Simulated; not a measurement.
# Nb2P2S2, a composed functional: a self-consistent calculation at fixed positions

Program: an electronic-structure code (development build), plane waves with its own PAW datasets. The cell is a slab in vacuum. It was generated, and needn't be a real material.

## Input

Lengths are in Å, energies in eV and positions fractional. Keys for the starting density, mixing and convergence are left out.

```yaml
crystal:
  lattice:
    - [4.842742, 0.0, 0.0]
    - [0.008752, 3.529346, 0.0]
    - [0.0, 0.0, 16.116303]
  atoms:
    - { symbol: Nb, position: [0.155386, 0.335346, 0.336257], spin: 1.0 }
    - { symbol: Nb, position: [0.1557, 0.336296, 0.156682], spin: 1.0 }
    - { symbol: P, position: [0.901602, 0.811043, 0.24821], spin: 0.0 }
    - { symbol: P, position: [0.448101, 0.826768, 0.248916], spin: 0.0 }
    - { symbol: S, position: [0.186841, 0.853196, 0.036167], spin: 0.0 }
    - { symbol: S, position: [0.667364, 0.316, 0.087527], spin: 0.0 }
kpoints:
  mp_grid: { grid: [4, 5, 1], shift: [0.5, 0.0, 0.0] }
magnetization:
  spin_polarized: true
scf:
  occupations: { method: fermi_dirac }
hamiltonian:
  pseudopotentials: { kind: paw }
  xc: { exchange: r2scan, correlation: pbesol }
basis:
  ecutwfc: 500
```

## Result

- Free energy: -12482.0080 eV per cell, -2080.3347 eV per atom (its zero depends on the PAW datasets)
- Energy extrapolated to zero smearing: -12481.9534 eV per cell
- Valence electrons: 48
- k-points at the start of the run: 10
- Spin: collinear
- Total spin moment of the cell: about 1.9 μB

Electrons near each atom are the smooth valence density's integral over a sphere (radii in Å: Nb 1.40, P 1.39, S 1.32). The spheres may overlap, only waves up to 11 Å⁻¹ are summed, and the values aren't ionic charges. The spin moments are the program's own, from other spheres that don't overlap.

| Atom | Electrons | Spin moment, μB |
|---|---|---|
| Nb 1 | 11.21 | 0.79 |
| Nb 2 | 11.21 | -0.05 |
| P 3 | 4.92 | -0.02 |
| P 4 | 4.77 | -0.01 |
| S 5 | 5.11 | 0.19 |
| S 6 | 5.12 | 0.10 |

Long-wave Fourier components of the smooth valence density, as its integral over the cell times exp(-iG·r), in electrons:

| h k l | d, Å | Re | Im |
|---|---|---|---|
| 0 0 1 | 16.116 | 11.4 | -35.3 |
| 0 0 2 | 8.058 | -11.5 | -7.71 |
| 0 0 3 | 5.372 | 3.38 | -2.50 |
| 1 0 0 | 4.843 | 10.0 | -15.5 |
| 1 0 1 | 4.638 | -11.5 | -8.82 |
| 1 0 -1 | 4.638 | 11.5 | 6.97 |
| 1 0 2 | 4.151 | -2.31 | 4.95 |
| 1 0 -2 | 4.151 | -4.71 | 3.21 |
| 0 0 4 | 4.029 | -5.11 | -7.11 |
| 1 0 3 | 3.597 | 0.15 | -3.25 |
| 1 0 -3 | 3.597 | 2.31 | -2.37 |
| 0 1 0 | 3.529 | -5.39 | -9.43 |
| 0 1 1 | 3.448 | -7.38 | 4.66 |
| 0 1 -1 | 3.448 | 8.46 | -5.36 |

This state isn't known to be the ground state.
